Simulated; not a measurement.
# C2H4Cl2As2, r2SCAN: a self-consistent calculation at fixed positions

Program: an electronic-structure code (development build), plane waves with its own PAW datasets. The cell is a known structure type with other elements put in, then strained and with its atoms displaced. It was generated, and needn't be a real material.

## Input

Lengths are in Å, energies in eV and positions fractional. Keys for the starting density, mixing and convergence are left out.

```yaml
crystal:
  lattice:
    - [7.097088, -0.011001, 0.033591]
    - [-0.006742, 4.309668, 0.013471]
    - [-1.621213, 0.01804, 5.025651]
  atoms:
    - { symbol: C, position: [0.202491, 0.86534, 0.362855] }
    - { symbol: C, position: [0.802135, 0.358206, 0.6477] }
    - { symbol: H, position: [0.145699, 0.617482, 0.289866] }
    - { symbol: H, position: [0.845551, 0.115059, 0.695773] }
    - { symbol: H, position: [0.254594, 0.889424, 0.578494] }
    - { symbol: H, position: [0.739389, 0.389441, 0.426425] }
    - { symbol: Cl, position: [0.368482, 0.009855, 0.162905] }
    - { symbol: Cl, position: [0.644057, 0.499466, 0.846502] }
    - { symbol: As, position: [0.013392, 0.044453, 0.273311] }
    - { symbol: As, position: [0.988622, 0.546416, 0.744114] }
kpoints:
  mp_grid: { grid: [3, 4, 4], shift: [0.0, 0.5, 0.5] }
magnetization:
  spin_polarized: false
scf:
  occupations: { method: fermi_dirac, width: 0.0783 }
  lower_state_search: "off"
hamiltonian:
  pseudopotentials: { kind: paw }
  xc: r2scan
basis:
  ecutwfc: 500
```

## Result

- Free energy: -12453.9619 eV per cell, -1245.3962 eV per atom (its zero depends on the PAW datasets)
- Energy extrapolated to zero smearing: -12453.9525 eV per cell
- Valence electrons: 56
- k-points at the start of the run: 24
- Spin: not polarised

Electrons near each atom are the smooth valence density's integral over a sphere (radii in Å: C 1.06, H 0.66, Cl 1.28, As 1.40). The spheres may overlap, only waves up to 11 Å⁻¹ are summed, and the values aren't ionic charges.

| Atom | Electrons |
|---|---|
| C 1 | 4.97 |
| C 2 | 5.02 |
| H 3 | 0.77 |
| H 4 | 0.85 |
| H 5 | 0.85 |
| H 6 | 0.81 |
| Cl 7 | 6.24 |
| Cl 8 | 6.29 |
| As 9 | 14.90 |
| As 10 | 14.86 |

Long-wave Fourier components of the smooth valence density, as the integral over the cell of the density times exp(-iG·r), in electrons:

| h k l | d, Å | Re | Im |
|---|---|---|---|
| 1 0 0 | 6.765 | 22.4 | 0.12 |
| 0 0 1 | 5.033 | -2.41 | 0.08 |
| 1 0 -1 | 4.791 | 6.42 | -0.03 |
| 0 1 0 | 4.310 | 0.15 | -0.27 |
| 1 -1 0 | 3.636 | -5.29 | -12.0 |
| 1 1 0 | 3.633 | 4.80 | -11.4 |
| 1 0 1 | 3.556 | -17.7 | 0.96 |
| 2 0 0 | 3.382 | 14.0 | -0.09 |
| 2 0 -1 | 3.309 | 1.37 | 0.52 |
| 0 1 1 | 3.284 | -4.13 | -27.8 |
| 0 1 -1 | 3.264 | 1.18 | 28.0 |
| 1 -1 -1 | 3.215 | -2.09 | 15.5 |
| 1 1 -1 | 3.194 | -0.08 | 15.7 |
| 1 1 1 | 2.748 | -7.89 | -14.5 |

This state isn't known to be the ground state.
